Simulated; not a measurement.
# Rh3F9, PBE: a self-consistent calculation at fixed positions

Program: an electronic-structure code (development build), plane waves with its own PAW datasets. The cell is a slab in vacuum. It was generated, and needn't be a real material.

## Input

Lengths are in Å, energies in eV and positions fractional. Keys for the starting density, mixing and convergence are left out.

```yaml
crystal:
  lattice:
    - [4.809807, 0.0, 0.0]
    - [-0.283657, 6.774611, 0.0]
    - [0.0, 0.0, 13.730607]
  atoms:
    - { symbol: Rh, position: [0.211479, 0.992142, 0.149003] }
    - { symbol: Rh, position: [0.715796, 0.67103, 0.263625] }
    - { symbol: Rh, position: [0.756739, 0.323892, 0.061947] }
    - { symbol: F, position: [0.124639, 0.49999, 0.053543] }
    - { symbol: F, position: [0.056332, 0.492423, 0.263223] }
    - { symbol: F, position: [0.573108, 0.48791, 0.149558] }
    - { symbol: F, position: [0.991397, 0.167957, 0.218262] }
    - { symbol: F, position: [0.472971, 0.164867, 0.210899] }
    - { symbol: F, position: [0.208866, 0.148803, 0.045994] }
    - { symbol: F, position: [0.538618, 0.828925, 0.093902] }
    - { symbol: F, position: [0.232226, 0.806644, 0.269431] }
    - { symbol: F, position: [0.005464, 0.84997, 0.100861] }
kpoints:
  mp_grid: { grid: [4, 3, 1], shift: [0.5, 0.5, 0.0] }
magnetization:
  spin_polarized: false
scf:
  occupations: { method: fermi_dirac }
  lower_state_search: "off"
hamiltonian:
  pseudopotentials: { kind: paw }
  xc: pbe
basis:
  ecutwfc: 420
```

## Result

- Free energy: -26464.2792 eV per cell, -2205.3566 eV per atom (its zero depends on the PAW datasets)
- Energy extrapolated to zero smearing: -26463.9398 eV per cell
- Valence electrons: 114
- k-points at the start of the run: 6
- Spin: not polarised

Electrons near each atom are the smooth valence density's integral over a sphere (radii in Å: Rh 1.40, F 0.96). The spheres may overlap, only waves up to 11 Å⁻¹ are summed, and the values aren't ionic charges.

| Atom | Electrons |
|---|---|
| Rh 1 | 18.70 |
| Rh 2 | 15.58 |
| Rh 3 | 15.81 |
| F 4 | 6.55 |
| F 5 | 6.55 |
| F 6 | 6.66 |
| F 7 | 6.64 |
| F 8 | 6.69 |
| F 9 | 6.77 |
| F 10 | 6.60 |
| F 11 | 6.61 |
| F 12 | 7.15 |

Long-wave Fourier components of the smooth valence density, as the integral over the cell of the density times exp(-iG·r), in electrons:

| h k l | d, Å | Re | Im |
|---|---|---|---|
| 0 0 1 | 13.731 | 53.9 | -81.1 |
| 0 0 2 | 6.865 | -20.6 | -52.3 |
| 0 1 0 | 6.775 | 0.99 | 0.27 |
| 0 1 1 | 6.075 | 11.7 | -14.2 |
| 0 1 -1 | 6.075 | -3.36 | -10.2 |
| 0 1 2 | 4.822 | -10.6 | -28.1 |
| 0 1 -2 | 4.822 | 8.03 | -5.34 |
| 1 0 0 | 4.806 | 8.27 | -2.12 |
| 0 0 3 | 4.577 | -9.61 | -5.98 |
| 1 0 1 | 4.536 | 2.51 | -7.27 |
| 1 0 -1 | 4.536 | 5.75 | 1.44 |
| 1 -1 0 | 3.999 | 0.66 | -21.6 |
| 1 0 2 | 3.937 | -3.95 | -0.39 |
| 1 0 -2 | 3.937 | 6.70 | 1.00 |

This state isn't known to be the ground state.
